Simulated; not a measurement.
# Cr2Se2, r2SCAN: a self-consistent calculation at fixed positions

Program: an electronic-structure code (development build), plane waves with its own PAW datasets. The cell is a known structure type with other elements put in, at an estimated volume. It was generated, and needn't be a real material.

## Input

Lengths are in Å, energies in eV and positions fractional. Keys for the starting density, mixing and convergence are left out.

```yaml
crystal:
  lattice:
    - [2.99209831, 2.99209831, 0.0]
    - [-2.99209831, 2.99209831, 0.0]
    - [0.0, 0.0, 5.98419662]
  atoms:
    - { symbol: Cr, position: [0.0, 0.0, 0.0], spin: 4.0 }
    - { symbol: Cr, position: [0.5, 0.5, 0.5], spin: 4.0 }
    - { symbol: Se, position: [0.5, 0.0, 0.25] }
    - { symbol: Se, position: [0.0, 0.5, 0.75] }
kpoints:
  mp_grid: { grid: [4, 4, 3], shift: [0.0, 0.0, 0.0] }
magnetization:
  spin_polarized: true
scf:
  occupations: { method: gaussian, width: 0.0118 }
hamiltonian:
  pseudopotentials: { kind: paw }
  xc: r2scan
basis:
  ecutwfc: 500
```

## Result

- Free energy: -17723.6253 eV per cell, -4430.9063 eV per atom (its zero depends on the PAW datasets)
- Energy extrapolated to zero smearing: -17723.6249 eV per cell
- Valence electrons: 60
- k-points at the start of the run: 12
- Spin: collinear
- Total spin moment of the cell: about 8.0 μB

Electrons near each atom are the smooth valence density's integral over a sphere (radii in Å: Cr 1.40, Se 1.40). The spheres may overlap, only waves up to 11 Å⁻¹ are summed, and the values aren't ionic charges. The spin moments are the program's own, from other spheres that don't overlap.

| Atom | Electrons | Spin moment, μB |
|---|---|---|
| Cr 1 | 12.95 | 3.67 |
| Cr 2 | 12.95 | 3.67 |
| Se 3 | 15.15 | -0.18 |
| Se 4 | 15.15 | -0.18 |

Long-wave Fourier components of the smooth valence density, as the integral over the cell of the density times exp(-iG·r), in electrons:

| h k l | d, Å | Re | Im |
|---|---|---|---|
| 0 1 1 | 3.455 | 20.3 | -23.8 |
| 0 1 -1 | 3.455 | 20.3 | 23.8 |
| 1 0 1 | 3.455 | 20.3 | 23.8 |
| 1 0 -1 | 3.455 | 20.3 | -23.8 |
| 0 0 2 | 2.992 | -3.01 | 0.00 |
| 1 1 0 | 2.992 | -3.02 | 0.00 |
| 1 -1 0 | 2.992 | -3.02 | 0.00 |
| 0 2 0 | 2.116 | 30.7 | 0.00 |
| 1 1 2 | 2.116 | 30.7 | 0.00 |
| 1 1 -2 | 2.116 | 30.7 | 0.00 |
| 1 -1 2 | 2.116 | 30.7 | 0.00 |
| 1 -1 -2 | 2.116 | 30.7 | 0.00 |
| 2 0 0 | 2.116 | 30.7 | 0.00 |
| 0 1 3 | 1.804 | 11.9 | 13.8 |

This state isn't known to be the ground state.
